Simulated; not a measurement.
# BiS, PBE: a self-consistent calculation at fixed positions

Program: an electronic-structure code (development build), plane waves with its own PAW datasets. The cell is a known structure type with other elements put in, at an estimated volume. It was generated, and needn't be a real material.

## Input

Lengths are in Å, energies in eV and positions fractional. Keys for the starting density, mixing and convergence are left out.

```yaml
crystal:
  lattice:
    - [0.0, 3.009343, 3.009343]
    - [3.009343, 0.0, 3.009343]
    - [3.009343, 3.009343, 0.0]
  atoms:
    - { symbol: Bi, position: [0.0, 0.0, 0.0] }
    - { symbol: S, position: [0.5, 0.5, 0.5] }
kpoints:
  mp_grid: { grid: [5, 5, 5], shift: [0.0, 0.0, 0.0] }
magnetization:
  spin_polarized: false
scf:
  occupations: { method: fermi_dirac, width: 0.0474 }
  lower_state_search: "off"
hamiltonian:
  pseudopotentials: { kind: paw }
  xc: pbe
basis:
  ecutwfc: 420
```

## Result

- Free energy: -13298.6656 eV per cell, -6649.3328 eV per atom (its zero depends on the PAW datasets)
- Energy extrapolated to zero smearing: -13298.6524 eV per cell
- Valence electrons: 21
- k-points at the start of the run: 10
- Spin: not polarised

Electrons near each atom are the smooth valence density's integral over a sphere (radii in Å: Bi 1.40, S 1.32). The spheres may overlap, only waves up to 11 Å⁻¹ are summed, and the values aren't ionic charges.

| Atom | Electrons |
|---|---|
| Bi 1 | 12.60 |
| S 2 | 5.15 |

Long-wave Fourier components of the smooth valence density, as its integral over the cell times exp(-iG·r), in electrons:

| h k l | d, Å | Re | Im |
|---|---|---|---|
| 0 0 1 | 3.475 | 5.76 | 0.00 |
| 0 1 0 | 3.475 | 5.76 | 0.00 |
| 1 0 0 | 3.475 | 5.76 | 0.00 |
| 1 1 1 | 3.475 | 5.76 | 0.00 |
| 0 1 1 | 3.009 | 10.5 | 0.00 |
| 1 0 1 | 3.009 | 10.5 | 0.00 |
| 1 1 0 | 3.009 | 10.5 | 0.00 |
| 0 1 -1 | 2.128 | 5.95 | 0.00 |
| 1 0 -1 | 2.128 | 5.95 | 0.00 |
| 1 1 2 | 2.128 | 5.95 | 0.00 |
| 1 2 1 | 2.128 | 5.95 | 0.00 |
| 1 -1 0 | 2.128 | 5.95 | 0.00 |
| 2 1 1 | 2.128 | 5.95 | 0.00 |
| 1 1 -1 | 1.815 | 3.22 | 0.00 |

This state isn't known to be the ground state.
